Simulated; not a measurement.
# ZnHf, HSE06: a self-consistent calculation at fixed positions

Program: an electronic-structure code (development build), plane waves with its own PAW datasets. The cell is a known structure type with other elements put in, then strained and with its atoms displaced. It was generated, and needn't be a real material.

## Input

Lengths are in Å, energies in eV and positions fractional. Keys for the starting density, mixing and convergence are left out.

```yaml
crystal:
  lattice:
    - [3.366262, -0.003868, -0.002423]
    - [-0.003868, 3.350301, -0.000567]
    - [-0.002423, -0.000567, 3.349767]
  atoms:
    - { symbol: Zn, position: [0.998123, 0.05525, 0.996018] }
    - { symbol: Hf, position: [0.493003, 0.475342, 0.506905] }
kpoints:
  mp_grid: { grid: [3, 3, 3], shift: [0, 0, 0] }
magnetization:
  spin_polarized: false
scf:
  occupations: { method: fermi_dirac }
hamiltonian:
  pseudopotentials: { kind: paw }
  xc: hse06
basis:
  ecutwfc: 420
```

## Result

The hybrid ran on the mesh above. Its free energy and density were then corrected to a 5×5×5 mesh, by adding the change that a PBE run showed between the two meshes.

- Free energy: -19040.8236 eV per cell, -9520.4118 eV per atom (its zero depends on the PAW datasets)
- Valence electrons: 38
- k-points at the start of the run: 14
- Spin: not polarised

Electrons near each atom are the smooth valence density's integral over a sphere (radii in Å: Zn 1.40, Hf 1.40). The spheres may overlap, only waves up to 11 Å⁻¹ are summed, and the values aren't ionic charges.

| Atom | Electrons |
|---|---|
| Zn 1 | 11.47 |
| Hf 2 | 23.85 |

Long-wave Fourier components of the smooth valence density, as its integral over the cell times exp(-iG·r), in electrons:

| h k l | d, Å | Re | Im |
|---|---|---|---|
| 1 0 0 | 3.366 | -9.56 | -0.71 |
| 0 1 0 | 3.350 | -9.86 | -5.98 |
| 0 0 1 | 3.350 | -9.52 | 1.04 |
| 1 -1 0 | 2.377 | 21.1 | 0.97 |
| 1 0 -1 | 2.376 | 21.6 | 1.16 |
| 1 0 1 | 2.373 | 21.7 | 0.28 |
| 1 1 0 | 2.372 | 21.0 | 0.44 |
| 0 1 -1 | 2.369 | 20.9 | 0.17 |
| 0 1 1 | 2.368 | 21.2 | -0.71 |
| 1 -1 -1 | 1.939 | -5.87 | 2.81 |
| 1 -1 1 | 1.938 | -5.86 | 4.10 |
| 1 1 -1 | 1.937 | -5.60 | -4.97 |
| 1 1 1 | 1.935 | -5.69 | -3.68 |
| 2 0 0 | 1.683 | 15.2 | 0.98 |

This state isn't known to be the ground state.
